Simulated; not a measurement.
# O2HgCs2, PBE: a self-consistent calculation at fixed positions

Program: an electronic-structure code (development build), plane waves with its own PAW datasets. The cell is strained, with displaced atoms. It was generated, and needn't be a real material.

## Input

Lengths are in Å, energies in eV and positions fractional. Keys for the starting density, mixing and convergence are left out.

```yaml
crystal:
  lattice:
    - [-0.032791, 4.338926, 0.002186]
    - [4.56198, -0.032791, 0.000762]
    - [2.263324, 2.149421, -7.424552]
  atoms:
    - { symbol: O, position: [0.137302, 0.130804, 0.723072] }
    - { symbol: O, position: [0.852938, 0.851644, 0.276354] }
    - { symbol: Hg, position: [0.991589, 0.002705, 0.999239] }
    - { symbol: Cs, position: [0.341203, 0.372891, 0.300914] }
    - { symbol: Cs, position: [0.651212, 0.656872, 0.688108] }
kpoints:
  mp_grid: { grid: [4, 4, 3], shift: [0.5, 0.5, 0.0] }
magnetization:
  spin_polarized: false
scf:
  occupations: { method: fermi_dirac, width: 0.0167 }
  lower_state_search: "off"
hamiltonian:
  pseudopotentials: { kind: paw }
  xc: pbe
basis:
  ecutwfc: 420
```

## Result

- Free energy: -26289.9370 eV per cell, -5257.9874 eV per atom (its zero depends on the PAW datasets)
- Energy extrapolated to zero smearing: -26289.9370 eV per cell
- Valence electrons: 50
- k-points at the start of the run: 24
- Spin: not polarised

Electrons near each atom are the smooth valence density's integral over a sphere (radii in Å: O 0.95, Hg 1.40, Cs 1.40). The spheres may overlap, only waves up to 11 Å⁻¹ are summed, and the values aren't ionic charges.

| Atom | Electrons |
|---|---|
| O 1 | 5.51 |
| O 2 | 5.51 |
| Hg 3 | 18.71 |
| Cs 4 | 6.70 |
| Cs 5 | 6.70 |

Long-wave Fourier components of the smooth valence density, as the integral over the cell of the density times exp(-iG·r), in electrons:

| h k l | d, Å | Re | Im |
|---|---|---|---|
| 0 0 1 | 7.426 | 11.2 | -0.09 |
| 0 1 0 | 4.361 | 16.2 | 0.71 |
| 0 1 1 | 4.360 | 17.5 | 0.51 |
| 1 0 0 | 4.166 | 16.5 | 0.89 |
| 1 0 1 | 4.163 | 16.7 | 0.78 |
| 0 0 2 | 3.713 | -2.00 | -0.35 |
| 0 1 -1 | 3.355 | 12.1 | -1.62 |
| 0 1 2 | 3.354 | 12.5 | -0.75 |
| 1 0 -1 | 3.264 | 11.8 | 0.33 |
| 1 0 2 | 3.261 | 11.9 | 1.18 |
| 1 -1 0 | 3.167 | 28.9 | 1.46 |
| 1 1 1 | 3.121 | 28.5 | 1.11 |
| 1 -1 -1 | 2.914 | 8.11 | 0.64 |
| 1 -1 1 | 2.913 | 9.26 | 0.70 |

This state isn't known to be the ground state.
